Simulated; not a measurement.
# NdPb3, LDA with spin-orbit coupling: a self-consistent calculation at fixed positions

Program: an electronic-structure code (development build), plane waves with its own PAW datasets. The cell is strained, with displaced atoms. It was generated, and needn't be a real material.

## Input

Lengths are in Å, energies in eV and positions fractional. Keys for the starting density, mixing and convergence are left out.

```yaml
crystal:
  lattice:
    - [4.810874, -0.039763, 0.063909]
    - [-0.039763, 4.898791, -0.010699]
    - [0.063909, -0.010699, 4.886191]
  atoms:
    - { symbol: Nd, position: [0.029875, 0.987316, 0.998343], spin: 3, spin_axis: [0.01308, -0.00219, 0.99991] }
    - { symbol: Pb, position: [0.998994, 0.510941, 0.48791] }
    - { symbol: Pb, position: [0.520743, 0.999327, 0.496267] }
    - { symbol: Pb, position: [0.514927, 0.509926, 0.00293] }
kpoints:
  mp_grid: { grid: [4, 4, 4], shift: [0.0, 0.0, 0.5] }
magnetization:
  noncollinear: true
  spin_orbit: true
scf:
  occupations: { method: fermi_dirac }
hamiltonian:
  pseudopotentials: { kind: paw_fr }
  xc: lda
basis:
  ecutwfc: 420
```

## Result

- Free energy: -42070.4131 eV per cell, -10517.6033 eV per atom (its zero depends on the PAW datasets)
- Energy extrapolated to zero smearing: -42070.2301 eV per cell
- Valence electrons: 56
- k-points at the start of the run: 64
- Spin: spinor wavefunctions
- Total spin moment of the cell: about (-0.6, -0.1, 3.5) μB

Electrons near each atom are the smooth valence density's integral over a sphere (radii in Å: Nd 1.40, Pb 1.40). The spheres may overlap, only waves up to 11 Å⁻¹ are summed, and the values aren't ionic charges. The spin moments are the program's own, under a smooth weight round each atom that overlaps its neighbours', so an atom can show some of a neighbour's spin and they needn't add up to the total.

| Atom | Electrons | Spin moment (x, y, z), μB |
|---|---|---|
| Nd 1 | 11.55 | -0.50, -0.07, 3.04 |
| Pb 2 | 12.11 | 0.00, 0.00, 0.01 |
| Pb 3 | 12.12 | 0.00, 0.00, 0.01 |
| Pb 4 | 12.12 | 0.00, 0.00, 0.00 |

Long-wave Fourier components of the smooth valence density, as the integral over the cell of the density times exp(-iG·r), in electrons:

| h k l | d, Å | Re | Im |
|---|---|---|---|
| 0 1 0 | 4.898 | -0.64 | 2.27 |
| 0 0 1 | 4.885 | -0.62 | -1.16 |
| 1 0 0 | 4.809 | -0.71 | 0.58 |
| 1 0 1 | 3.473 | -1.01 | -2.03 |
| 0 1 -1 | 3.466 | -1.03 | -0.14 |
| 1 -1 0 | 3.460 | -1.11 | -1.81 |
| 0 1 1 | 3.452 | -0.94 | 1.22 |
| 1 1 0 | 3.404 | -1.01 | -0.52 |
| 1 0 -1 | 3.383 | -1.17 | -1.54 |
| 1 -1 1 | 2.853 | 27.1 | -1.65 |
| 1 1 1 | 2.814 | 26.8 | -2.42 |
| 1 -1 -1 | 2.795 | 26.4 | -2.83 |
| 1 1 -1 | 2.772 | 26.2 | -3.60 |
| 0 2 0 | 2.449 | 22.3 | -0.68 |

This state isn't known to be the ground state. An open f shell has many self-consistent states, and a run often ends in a higher one.
